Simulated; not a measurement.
# Br2Li2O4H8, PBEsol: a self-consistent calculation at fixed positions

Program: an electronic-structure code (development build), plane waves with its own PAW datasets. The cell is strained, with displaced atoms. It was generated, and needn't be a real material.

## Input

Lengths are in Å, energies in eV and positions fractional. Keys for the starting density, mixing and convergence are left out.

```yaml
crystal:
  lattice:
    - [5.339603, 0.001491, 0.001158]
    - [2.66734, 5.86659, -0.008512]
    - [0.895295, 2.726083, 5.763508]
  atoms:
    - { symbol: Br, position: [0.260745, 0.129827, 0.232786] }
    - { symbol: Br, position: [0.75694, 0.881161, 0.771627] }
    - { symbol: Li, position: [0.300659, 0.388907, 0.482617] }
    - { symbol: Li, position: [0.689217, 0.637727, 0.508372] }
    - { symbol: O, position: [0.989855, 0.734781, 0.284401] }
    - { symbol: O, position: [0.018787, 0.275977, 0.714201] }
    - { symbol: O, position: [0.612116, 0.474186, 0.306019] }
    - { symbol: O, position: [0.388483, 0.510669, 0.719293] }
    - { symbol: H, position: [0.980004, 0.866415, 0.323478] }
    - { symbol: H, position: [0.036347, 0.136232, 0.69956] }
    - { symbol: H, position: [0.781717, 0.364491, 0.308782] }
    - { symbol: H, position: [0.185504, 0.617577, 0.692158] }
    - { symbol: H, position: [0.587329, 0.620723, 0.128921] }
    - { symbol: H, position: [0.418747, 0.373144, 0.864042] }
    - { symbol: H, position: [0.976084, 0.77099, 0.113384] }
    - { symbol: H, position: [0.035688, 0.231593, 0.859071] }
kpoints:
  mp_grid: { grid: [4, 4, 3], shift: [0.0, 0.0, 0.0] }
magnetization:
  spin_polarized: false
scf:
  occupations: { method: fermi_dirac }
  lower_state_search: "off"
hamiltonian:
  pseudopotentials: { kind: paw }
  xc: pbesol
basis:
  ecutwfc: 420
```

## Result

- Free energy: -8254.9939 eV per cell, -515.9371 eV per atom (its zero depends on the PAW datasets)
- Energy extrapolated to zero smearing: -8254.9939 eV per cell
- Valence electrons: 52
- k-points at the start of the run: 26
- Spin: not polarised

Electrons near each atom are the smooth valence density's integral over a sphere (radii in Å: Br 1.40, Li 1.40, O 0.95, H 0.66). The spheres may overlap, only waves up to 11 Å⁻¹ are summed, and the values aren't ionic charges.

| Atom | Electrons |
|---|---|
| Br 1 | 6.08 |
| Br 2 | 6.08 |
| Li 3 | 3.07 |
| Li 4 | 2.85 |
| O 5 | 5.96 |
| O 6 | 6.17 |
| O 7 | 5.98 |
| O 8 | 6.00 |
| H 9 | 1.04 |
| H 10 | 1.20 |
| H 11 | 1.30 |
| H 12 | 0.96 |
| H 13 | 0.76 |
| H 14 | 1.13 |
| H 15 | 0.89 |
| H 16 | 1.41 |

Long-wave Fourier components of the smooth valence density, as its integral over the cell times exp(-iG·r), in electrons:

| h k l | d, Å | Re | Im |
|---|---|---|---|
| 0 0 1 | 5.768 | -8.05 | 0.20 |
| 0 1 0 | 5.307 | -9.18 | -0.58 |
| 0 1 1 | 5.149 | 10.6 | -0.24 |
| 1 0 0 | 4.853 | 2.71 | -0.42 |
| 1 1 0 | 4.606 | -0.66 | 1.33 |
| 1 1 1 | 4.337 | -2.97 | 0.14 |
| 1 0 -1 | 3.815 | 0.22 | -0.75 |
| 1 0 1 | 3.619 | 1.78 | 0.14 |
| 0 1 -1 | 3.272 | 1.12 | 0.45 |
| 0 1 2 | 3.161 | -0.40 | -0.06 |
| 1 2 1 | 3.146 | 2.62 | 0.67 |
| 1 1 -1 | 3.143 | -0.69 | 0.69 |
| 1 -1 -1 | 3.054 | 17.5 | -0.26 |
| 1 -1 0 | 3.032 | 14.5 | -0.09 |

This state isn't known to be the ground state.
